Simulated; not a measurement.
# Mn4Gd2, r2SCAN: a self-consistent calculation at fixed positions

Program: an electronic-structure code (development build), plane waves with its own PAW datasets. The cell is a known structure type with other elements put in, at an estimated volume. It was generated, and needn't be a real material.

## Input

Lengths are in Å, energies in eV and positions fractional. Keys for the starting density, mixing and convergence are left out.

```yaml
crystal:
  lattice:
    - [0.0, 3.791742, 3.791742]
    - [3.791742, 0.0, 3.791742]
    - [3.791742, 3.791742, 0.0]
  atoms:
    - { symbol: Mn, position: [0.625, 0.625, 0.625] }
    - { symbol: Mn, position: [0.125, 0.625, 0.625] }
    - { symbol: Mn, position: [0.625, 0.625, 0.125] }
    - { symbol: Mn, position: [0.625, 0.125, 0.625] }
    - { symbol: Gd, position: [0.0, 0.0, 0.0] }
    - { symbol: Gd, position: [0.25, 0.25, 0.25] }
kpoints:
  mp_grid: { grid: [4, 4, 4], shift: [0.0, 0.0, 0.0] }
magnetization:
  spin_polarized: false
scf:
  occupations: { method: fermi_dirac }
  lower_state_search: standard
hamiltonian:
  pseudopotentials: { kind: paw }
  xc: r2scan
basis:
  ecutwfc: 500
```

## Result

- Free energy: -34287.4569 eV per cell, -5714.5762 eV per atom (its zero depends on the PAW datasets)
- Energy extrapolated to zero smearing: -34287.1879 eV per cell
- Valence electrons: 96
- k-points at the start of the run: 36 (the crystal's symmetry wasn't imposed)
- Spin: not polarised

Electrons near each atom are the smooth valence density's integral over a sphere (radii in Å: Mn 1.40, Gd 1.40). The spheres may overlap, only waves up to 11 Å⁻¹ are summed, and the values aren't ionic charges.

| Atom | Electrons |
|---|---|
| Mn 1 | 14.43 |
| Mn 2 | 14.43 |
| Mn 3 | 14.43 |
| Mn 4 | 14.43 |
| Gd 5 | 15.93 |
| Gd 6 | 15.93 |

Long-wave Fourier components of the smooth valence density, as its integral over the cell times exp(-iG·r), in electrons:

| h k l | d, Å | Re | Im |
|---|---|---|---|
| 0 0 1 | 4.378 | -4.10 | 4.10 |
| 0 1 0 | 4.378 | -4.10 | 4.10 |
| 1 0 0 | 4.378 | -4.10 | 4.10 |
| 1 1 1 | 4.378 | -4.10 | -4.10 |
| 0 1 -1 | 2.681 | 18.9 | 0.00 |
| 1 0 -1 | 2.681 | 18.9 | 0.00 |
| 1 1 2 | 2.681 | 18.9 | 0.00 |
| 1 2 1 | 2.681 | 18.9 | 0.00 |
| 1 -1 0 | 2.681 | 18.9 | 0.00 |
| 2 1 1 | 2.681 | 18.9 | 0.00 |
| 0 1 2 | 2.287 | 19.9 | 19.9 |
| 0 2 1 | 2.287 | 19.9 | 19.9 |
| 1 0 2 | 2.287 | 19.9 | 19.9 |
| 1 1 -1 | 2.287 | 19.9 | -19.9 |

This state isn't known to be the ground state.
